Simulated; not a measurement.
# KYbSe5Be3, a composed functional: a self-consistent calculation at fixed positions

Program: an electronic-structure code (development build), plane waves with its own PAW datasets. The cell is a stack of two films. It was generated, and needn't be a real material.

## Input

Lengths are in Å, energies in eV and positions fractional. Keys for the starting density, mixing and convergence are left out.

```yaml
crystal:
  lattice:
    - [3.756777, -0.013805, -0.006746]
    - [1.890344, -3.278018, -0.022452]
    - [-0.029853, 0.097494, 16.562568]
  atoms:
    - { symbol: K, position: [0.226876, 0.393249, 0.30145] }
    - { symbol: Yb, position: [0.872189, 0.054611, 0.049002] }
    - { symbol: Se, position: [0.88122, 0.069625, 0.452485] }
    - { symbol: Se, position: [0.531751, 0.744388, 0.158171] }
    - { symbol: Be, position: [0.108829, 0.383178, 0.594428] }
    - { symbol: Be, position: [0.413555, 0.728337, 0.746447] }
    - { symbol: Be, position: [0.786933, 0.039275, 0.895491] }
    - { symbol: Se, position: [0.431871, 0.730546, 0.634315] }
    - { symbol: Se, position: [0.738323, 0.085973, 0.785078] }
    - { symbol: Se, position: [0.07284, 0.417859, 0.937975] }
kpoints:
  mp_grid: { grid: [6, 6, 1], shift: [0.0, 0.0, 0.0] }
magnetization:
  spin_polarized: false
scf:
  occupations: { method: fermi_dirac, width: 0.1036 }
  lower_state_search: "off"
hamiltonian:
  pseudopotentials: { kind: paw }
  xc: { exchange: { slater: 0.23, rpbe: 0.77 }, correlation: pbe }
basis:
  ecutwfc: 420
```

## Result

- Free energy: -42764.8103 eV per cell, -4276.4810 eV per atom (its zero depends on the PAW datasets)
- Energy extrapolated to zero smearing: -42764.7278 eV per cell
- Valence electrons: 119
- k-points at the start of the run: 20
- Spin: not polarised

Electrons near each atom are the smooth valence density's integral over a sphere (radii in Å: K 1.40, Yb 1.40, Se 1.40, Be 1.31). The spheres may overlap, only waves up to 11 Å⁻¹ are summed, and the values aren't ionic charges.

| Atom | Electrons |
|---|---|
| K 1 | 7.87 |
| Yb 2 | 22.23 |
| Se 3 | 14.73 |
| Se 4 | 15.13 |
| Be 5 | 1.68 |
| Be 6 | 2.66 |
| Be 7 | 2.82 |
| Se 8 | 15.42 |
| Se 9 | 15.46 |
| Se 10 | 15.34 |

Long-wave Fourier components of the smooth valence density, as its integral over the cell times exp(-iG·r), in electrons:

| h k l | d, Å | Re | Im |
|---|---|---|---|
| 0 0 1 | 16.562 | 20.7 | 3.93 |
| 0 0 2 | 8.281 | 13.0 | -11.4 |
| 0 0 3 | 5.521 | 3.84 | -15.0 |
| 0 0 4 | 4.140 | -0.66 | 3.46 |
| 0 0 5 | 3.312 | 8.59 | -10.9 |
| 0 1 0 | 3.271 | 20.6 | -2.58 |
| 1 1 0 | 3.268 | 20.4 | 3.34 |
| 1 0 0 | 3.248 | 8.93 | 18.7 |
| 0 1 -1 | 3.216 | -0.88 | -8.74 |
| 1 1 -1 | 3.212 | -3.30 | 2.32 |
| 0 1 1 | 3.202 | 3.68 | -6.20 |
| 1 1 1 | 3.201 | -13.1 | 8.13 |
| 1 0 1 | 3.188 | 10.3 | 6.77 |
| 1 0 -1 | 3.185 | 15.6 | 11.4 |

This state isn't known to be the ground state.
